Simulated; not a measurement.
# Ti2O4H2, PBE +U: a self-consistent calculation at fixed positions

Program: an electronic-structure code (development build), plane waves with its own PAW datasets. The cell is a known structure type with other elements put in, at an estimated volume. It was generated, and needn't be a real material.

## Input

Lengths are in Å, energies in eV and positions fractional. Keys for the starting density, mixing and convergence are left out.

```yaml
crystal:
  lattice:
    - [-4.00438652, 0.0, 0.0]
    - [0.0, 0.0, 3.16625864]
    - [0.0, 6.41529566, 1.58312932]
  atoms:
    - { symbol: Ti, position: [0.75, 0.19, 0.62], spin: 1.0 }
    - { symbol: Ti, position: [0.25, 0.81, 0.38], spin: 1.0 }
    - { symbol: O, position: [0.75, 0.81, 0.38] }
    - { symbol: O, position: [0.25, 0.19, 0.62] }
    - { symbol: O, position: [0.75, 0.577, 0.846] }
    - { symbol: O, position: [0.25, 0.423, 0.154] }
    - { symbol: H, position: [0.0, 0.0, 0.0] }
    - { symbol: H, position: [0.5, 0.0, 0.0] }
kpoints:
  mp_grid: { grid: [5, 6, 3], shift: [0.5, 0.5, 0.5] }
magnetization:
  spin_polarized: true
scf:
  occupations: { method: fermi_dirac, width: 0.0179 }
  lower_state_search: full
hamiltonian:
  pseudopotentials: { kind: paw }
  xc: pbe
  hubbard:
    projectors: all-electron-ortho-atomic
    sites:
      - { species: Ti, l: d, u_eff: 6.09 }
      - { species: O, l: p, u_eff: 0.0 }
    v: [{ species: [Ti, O], l: [d, p], v: 0.78, r_cut: 2.403 }]
basis:
  ecutwfc: 420
```

## Result

- Free energy: -7292.7232 eV per cell, -911.5904 eV per atom (its zero depends on the PAW datasets)
- Energy extrapolated to zero smearing: -7292.7232 eV per cell
- Valence electrons: 50
- k-points at the start of the run: 45 (the crystal's symmetry wasn't imposed)
- Spin: collinear
- Total spin moment of the cell: about 0.0 μB

Electrons near each atom are the smooth valence density's integral over a sphere (radii in Å: Ti 1.40, O 0.95, H 0.66). The spheres may overlap, only waves up to 11 Å⁻¹ are summed, and the values aren't ionic charges. The spin moments are the program's own, from other spheres that don't overlap.

| Atom | Electrons | Spin moment, μB |
|---|---|---|
| Ti 1 | 11.20 | -0.72 |
| Ti 2 | 11.20 | 0.72 |
| O 3 | 5.76 | -0.03 |
| O 4 | 5.76 | 0.03 |
| O 5 | 5.48 | 0.02 |
| O 6 | 5.48 | -0.02 |
| H 7 | 0.33 | 0.00 |
| H 8 | 0.33 | 0.00 |

Long-wave Fourier components of the smooth valence density, as its integral over the cell times exp(-iG·r), in electrons:

| h k l | d, Å | Re | Im |
|---|---|---|---|
| 0 0 1 | 6.415 | -15.2 | 0.00 |
| 1 0 1 | 3.397 | -12.0 | 0.00 |
| 1 0 -1 | 3.397 | 12.0 | 0.00 |
| 0 0 2 | 3.208 | -0.77 | 0.00 |
| 0 1 0 | 3.074 | 1.52 | 0.00 |
| 0 1 1 | 3.074 | 1.52 | 0.00 |
| 0 1 2 | 2.545 | -18.7 | 0.00 |
| 0 1 -1 | 2.545 | -18.7 | 0.00 |
| 1 0 2 | 2.503 | -2.61 | 0.00 |
| 1 0 -2 | 2.503 | 2.61 | 0.00 |
| 1 1 0 | 2.438 | 0.58 | 0.00 |
| 1 1 1 | 2.438 | -0.58 | 0.00 |
| 1 -1 0 | 2.438 | -0.58 | 0.00 |
| 1 -1 -1 | 2.438 | 0.58 | 0.00 |

This state isn't known to be the ground state.
